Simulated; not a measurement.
# AuPbTb, PBE: a self-consistent calculation at fixed positions

Program: an electronic-structure code (development build), plane waves with its own PAW datasets. The cell is strained, with displaced atoms. It was generated, and needn't be a real material.

## Input

Lengths are in Å, energies in eV and positions fractional. Keys for the starting density, mixing and convergence are left out.

```yaml
crystal:
  lattice:
    - [0.192221, 3.426835, 3.381099]
    - [3.605868, 0.141636, 3.431684]
    - [3.628589, 3.500141, 0.118915]
  atoms:
    - { symbol: Au, position: [0.306321, 0.234678, 0.2162] }
    - { symbol: Pb, position: [0.990913, 0.984956, 0.042952] }
    - { symbol: Tb, position: [0.510866, 0.458024, 0.486574] }
kpoints:
  mp_grid: { grid: [5, 5, 5], shift: [0.0, 0.5, 0.5] }
magnetization:
  spin_polarized: false
scf:
  occupations: { method: fermi_dirac }
  lower_state_search: "off"
hamiltonian:
  pseudopotentials: { kind: paw }
  xc: pbe
basis:
  ecutwfc: 420
```

## Result

- Free energy: -34995.9521 eV per cell, -11665.3174 eV per atom (its zero depends on the PAW datasets)
- Energy extrapolated to zero smearing: -34995.5190 eV per cell
- Valence electrons: 52
- k-points at the start of the run: 63
- Spin: not polarised

Electrons near each atom are the smooth valence density's integral over a sphere (radii in Å: Au 1.40, Pb 1.40, Tb 1.40). The spheres may overlap, only waves up to 11 Å⁻¹ are summed, and the values aren't ionic charges.

| Atom | Electrons |
|---|---|
| Au 1 | 18.00 |
| Pb 2 | 12.17 |
| Tb 3 | 16.88 |

Long-wave Fourier components of the smooth valence density, as its integral over the cell times exp(-iG·r), in electrons:

| h k l | d, Å | Re | Im |
|---|---|---|---|
| 1 1 1 | 4.118 | -3.20 | 9.49 |
| 0 0 1 | 3.932 | -1.64 | -17.6 |
| 0 1 0 | 3.901 | -2.56 | -16.8 |
| 1 0 0 | 3.828 | -9.17 | -11.7 |
| 0 1 1 | 3.513 | 8.12 | -1.11 |
| 1 0 1 | 3.387 | 8.10 | 0.23 |
| 1 1 0 | 3.344 | 8.18 | 6.93 |
| 1 1 2 | 2.517 | 24.5 | 2.92 |
| 1 2 1 | 2.483 | 24.0 | 5.48 |
| 2 1 1 | 2.401 | 23.5 | -1.91 |
| 1 -1 0 | 2.367 | 22.6 | -7.24 |
| 1 0 -1 | 2.365 | 22.2 | -4.51 |
| 0 1 -1 | 2.358 | 23.4 | 2.61 |
| 1 2 2 | 2.173 | -0.24 | -14.1 |

This state isn't known to be the ground state.
